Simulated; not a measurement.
# AsO4B, r2SCAN: a self-consistent calculation at fixed positions

Program: an electronic-structure code (development build), plane waves with its own PAW datasets. The cell is a crystal's, with a point defect. It was generated, and needn't be a real material. It carries a charge of -1 e.

## Input

Lengths are in Å, energies in eV and positions fractional. Keys for the starting density, mixing and convergence are left out.

```yaml
crystal:
  lattice:
    - [0.009969, 4.638902, 0.024137]
    - [4.553323, 0.009969, -0.000673]
    - [2.282159, 2.306037, -3.431793]
  atoms:
    - { symbol: As, position: [0.025529, 0.03521, 0.972542] }
    - { symbol: O, position: [0.79204, 0.25875, 0.515217] }
    - { symbol: O, position: [0.427792, 0.323356, 0.660331] }
    - { symbol: O, position: [0.672566, 0.117225, 0.317096] }
    - { symbol: O, position: [0.91446, 0.003921, 0.662449] }
    - { symbol: B, position: [0.050156, 0.573281, 0.277221] }
kpoints:
  mp_grid: { grid: [5, 5, 5], shift: [0.0, 0.5, 0.0] }
magnetization:
  spin_polarized: false
scf:
  occupations: { method: cold, width: 0.0462 }
  lower_state_search: "off"
hamiltonian:
  pseudopotentials: { kind: paw }
  xc: r2scan
total_charge: -1
basis:
  ecutwfc: 500
```

## Result

- Free energy: -7271.9339 eV per cell, -1211.9890 eV per atom (its zero depends on the PAW datasets)
- Energy extrapolated to zero smearing: -7271.9339 eV per cell
- Valence electrons: 43
- k-points at the start of the run: 63
- Spin: not polarised

Electrons near each atom are the smooth valence density's integral over a sphere (radii in Å: As 1.40, O 0.95, B 1.15). The spheres may overlap, only waves up to 11 Å⁻¹ are summed, and the values aren't ionic charges.

| Atom | Electrons |
|---|---|
| As 1 | 15.65 |
| O 2 | 6.24 |
| O 3 | 5.86 |
| O 4 | 5.71 |
| O 5 | 6.02 |
| B 6 | 3.68 |

Long-wave Fourier components of the smooth valence density, as the integral over the cell of the density times exp(-iG·r), in electrons:

| h k l | d, Å | Re | Im |
|---|---|---|---|
| 1 0 0 | 3.866 | 11.4 | 6.90 |
| 1 0 1 | 3.829 | 13.6 | -5.80 |
| 0 1 1 | 3.799 | 10.9 | 8.23 |
| 0 1 0 | 3.798 | 15.4 | -14.2 |
| 0 0 1 | 3.443 | -1.17 | 4.24 |
| 1 1 1 | 3.256 | 3.23 | -2.71 |
| 1 -1 0 | 3.242 | 7.80 | 2.50 |
| 1 1 0 | 2.374 | 14.6 | 5.53 |
| 1 -1 -1 | 2.370 | 8.93 | -10.9 |
| 1 1 2 | 2.358 | 11.9 | -9.84 |
| 1 -1 1 | 2.352 | 11.1 | 9.62 |
| 2 0 1 | 2.319 | 1.33 | -0.52 |
| 0 2 1 | 2.277 | 4.01 | -2.30 |
| 1 0 -1 | 2.066 | 4.97 | -7.02 |

This state isn't known to be the ground state.
